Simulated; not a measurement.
# Cs4Ga4F8, a composed functional: a self-consistent calculation at fixed positions

Program: an electronic-structure code (development build), plane waves with its own PAW datasets. The cell is a known structure type with other elements put in, at an estimated volume. It was generated, and needn't be a real material.

## Input

Lengths are in Å, energies in eV and positions fractional. Keys for the starting density, mixing and convergence are left out.

```yaml
crystal:
  lattice:
    - [6.726526, 0.0, 0.0]
    - [0.0, 8.143386, 0.0]
    - [0.0, 0.0, 6.497543]
  atoms:
    - { symbol: Cs, position: [0.4414, 0.1285, 0.5046] }
    - { symbol: Cs, position: [0.5586, 0.8715, 0.0046] }
    - { symbol: Cs, position: [0.0586, 0.6285, 0.0046] }
    - { symbol: Cs, position: [0.9414, 0.3715, 0.5046] }
    - { symbol: Ga, position: [0.0782, 0.1233, 0.0] }
    - { symbol: Ga, position: [0.9218, 0.8767, 0.5] }
    - { symbol: Ga, position: [0.4218, 0.6233, 0.5] }
    - { symbol: Ga, position: [0.5782, 0.3767, 0.0] }
    - { symbol: F, position: [0.4071, 0.1408, 0.9094] }
    - { symbol: F, position: [0.5929, 0.8592, 0.4094] }
    - { symbol: F, position: [0.0929, 0.6408, 0.4094] }
    - { symbol: F, position: [0.9071, 0.3592, 0.9094] }
    - { symbol: F, position: [0.4418, 0.6002, 0.8488] }
    - { symbol: F, position: [0.5582, 0.3998, 0.3488] }
    - { symbol: F, position: [0.0582, 0.1002, 0.3488] }
    - { symbol: F, position: [0.9418, 0.8998, 0.8488] }
kpoints:
  mp_grid: { grid: [3, 3, 3], shift: [0.5, 0.0, 0.5] }
magnetization:
  spin_polarized: false
scf:
  occupations: { method: methfessel_paxton, width: 0.011 }
  lower_state_search: "off"
hamiltonian:
  pseudopotentials: { kind: paw }
  xc: { exchange: b88, correlation: pbe }
basis:
  ecutwfc: 420
```

## Result

- Free energy: -44431.7587 eV per cell, -2776.9849 eV per atom (its zero depends on the PAW datasets)
- Energy extrapolated to zero smearing: -44431.7587 eV per cell
- Valence electrons: 144
- k-points at the start of the run: 8
- Spin: not polarised

Electrons near each atom are the smooth valence density's integral over a sphere (radii in Å: Cs 1.40, Ga 1.40, F 0.96). The spheres may overlap, only waves up to 11 Å⁻¹ are summed, and the values aren't ionic charges.

| Atom | Electrons |
|---|---|
| Cs 1 | 6.78 |
| Cs 2 | 6.78 |
| Cs 3 | 6.78 |
| Cs 4 | 6.78 |
| Ga 5 | 11.68 |
| Ga 6 | 11.68 |
| Ga 7 | 11.68 |
| Ga 8 | 11.68 |
| F 9 | 6.71 |
| F 10 | 6.71 |
| F 11 | 6.71 |
| F 12 | 6.71 |
| F 13 | 6.70 |
| F 14 | 6.70 |
| F 15 | 6.70 |
| F 16 | 6.70 |

Long-wave Fourier components of the smooth valence density, as its integral over the cell times exp(-iG·r), in electrons:

| h k l | d, Å | Re | Im |
|---|---|---|---|
| 1 1 0 | 5.186 | 18.6 | 0.00 |
| 1 -1 0 | 5.186 | 18.6 | 0.00 |
| 0 1 1 | 5.079 | -1.11 | -22.1 |
| 0 1 -1 | 5.079 | 1.11 | -22.1 |
| 0 2 0 | 4.072 | 2.72 | 0.00 |
| 1 1 1 | 4.053 | -1.04 | -12.3 |
| 1 1 -1 | 4.053 | 1.04 | -12.3 |
| 1 -1 1 | 4.053 | -1.04 | -12.3 |
| 1 -1 -1 | 4.053 | 1.04 | -12.3 |
| 1 2 0 | 3.483 | -45.1 | 0.00 |
| 1 -2 0 | 3.483 | 45.1 | 0.00 |
| 2 0 0 | 3.363 | 59.1 | 0.00 |
| 0 0 2 | 3.249 | 54.1 | 42.1 |
| 2 1 0 | 3.109 | -7.95 | 0.00 |

This state isn't known to be the ground state.
